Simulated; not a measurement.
# Se4Na4K4, r2SCAN: a self-consistent calculation at fixed positions

Program: an electronic-structure code (development build), plane waves with its own PAW datasets. The cell is strained, with displaced atoms. It was generated, and needn't be a real material.

## Input

Lengths are in Å, energies in eV and positions fractional. Keys for the starting density, mixing and convergence are left out.

```yaml
crystal:
  lattice:
    - [8.213022, -0.014535, -0.017394]
    - [-0.008683, 4.848651, 0.021557]
    - [-0.018663, 0.038715, 8.850499]
  atoms:
    - { symbol: Se, position: [0.224988, 0.258909, 0.399937] }
    - { symbol: Se, position: [0.281493, 0.751704, 0.897123] }
    - { symbol: Se, position: [0.71909, 0.250691, 0.115809] }
    - { symbol: Se, position: [0.773143, 0.738762, 0.606961] }
    - { symbol: Na, position: [0.34973, 0.271955, 0.08022] }
    - { symbol: Na, position: [0.136128, 0.760496, 0.590045] }
    - { symbol: Na, position: [0.845769, 0.231845, 0.418395] }
    - { symbol: Na, position: [0.644284, 0.762915, 0.924025] }
    - { symbol: K, position: [0.47961, 0.246153, 0.682743] }
    - { symbol: K, position: [0.006579, 0.751728, 0.1775] }
    - { symbol: K, position: [0.991665, 0.272191, 0.808036] }
    - { symbol: K, position: [0.521159, 0.755301, 0.313575] }
kpoints:
  mp_grid: { grid: [3, 4, 2], shift: [0.5, 0.0, 0.0] }
magnetization:
  spin_polarized: false
scf:
  occupations: { method: gaussian, width: 0.0996 }
  lower_state_search: "off"
hamiltonian:
  pseudopotentials: { kind: paw }
  xc: r2scan
basis:
  ecutwfc: 500
```

## Result

- Free energy: -34052.4618 eV per cell, -2837.7052 eV per atom (its zero depends on the PAW datasets)
- Energy extrapolated to zero smearing: -34052.4618 eV per cell
- Valence electrons: 136
- k-points at the start of the run: 14
- Spin: not polarised

Electrons near each atom are the smooth valence density's integral over a sphere (radii in Å: Se 1.40, Na 1.40, K 1.40). The spheres may overlap, only waves up to 11 Å⁻¹ are summed, and the values aren't ionic charges.

| Atom | Electrons |
|---|---|
| Se 1 | 15.01 |
| Se 2 | 15.04 |
| Se 3 | 15.04 |
| Se 4 | 15.03 |
| Na 5 | 8.25 |
| Na 6 | 8.25 |
| Na 7 | 8.26 |
| Na 8 | 8.25 |
| K 9 | 7.83 |
| K 10 | 7.82 |
| K 11 | 7.82 |
| K 12 | 7.83 |

Long-wave Fourier components of the smooth valence density, as the integral over the cell of the density times exp(-iG·r), in electrons:

| h k l | d, Å | Re | Im |
|---|---|---|---|
| 0 0 1 | 8.850 | -0.36 | -0.05 |
| 1 0 0 | 8.213 | -1.09 | 0.55 |
| 1 0 -1 | 6.033 | -15.4 | -2.12 |
| 1 0 1 | 6.008 | -10.9 | -0.05 |
| 0 1 0 | 4.848 | -1.21 | 0.14 |
| 0 0 2 | 4.425 | 10.0 | -2.37 |
| 0 1 1 | 4.268 | -24.5 | 1.68 |
| 0 1 -1 | 4.237 | 23.4 | 2.40 |
| 1 -1 0 | 4.182 | 0.89 | 0.90 |
| 1 1 0 | 4.169 | -1.73 | 1.51 |
| 2 0 0 | 4.106 | -32.1 | -0.69 |
| 1 0 -2 | 3.902 | -28.2 | -0.95 |
| 1 0 2 | 3.889 | 26.7 | -3.52 |
| 1 -1 -1 | 3.795 | -21.7 | 1.52 |

This state isn't known to be the ground state.
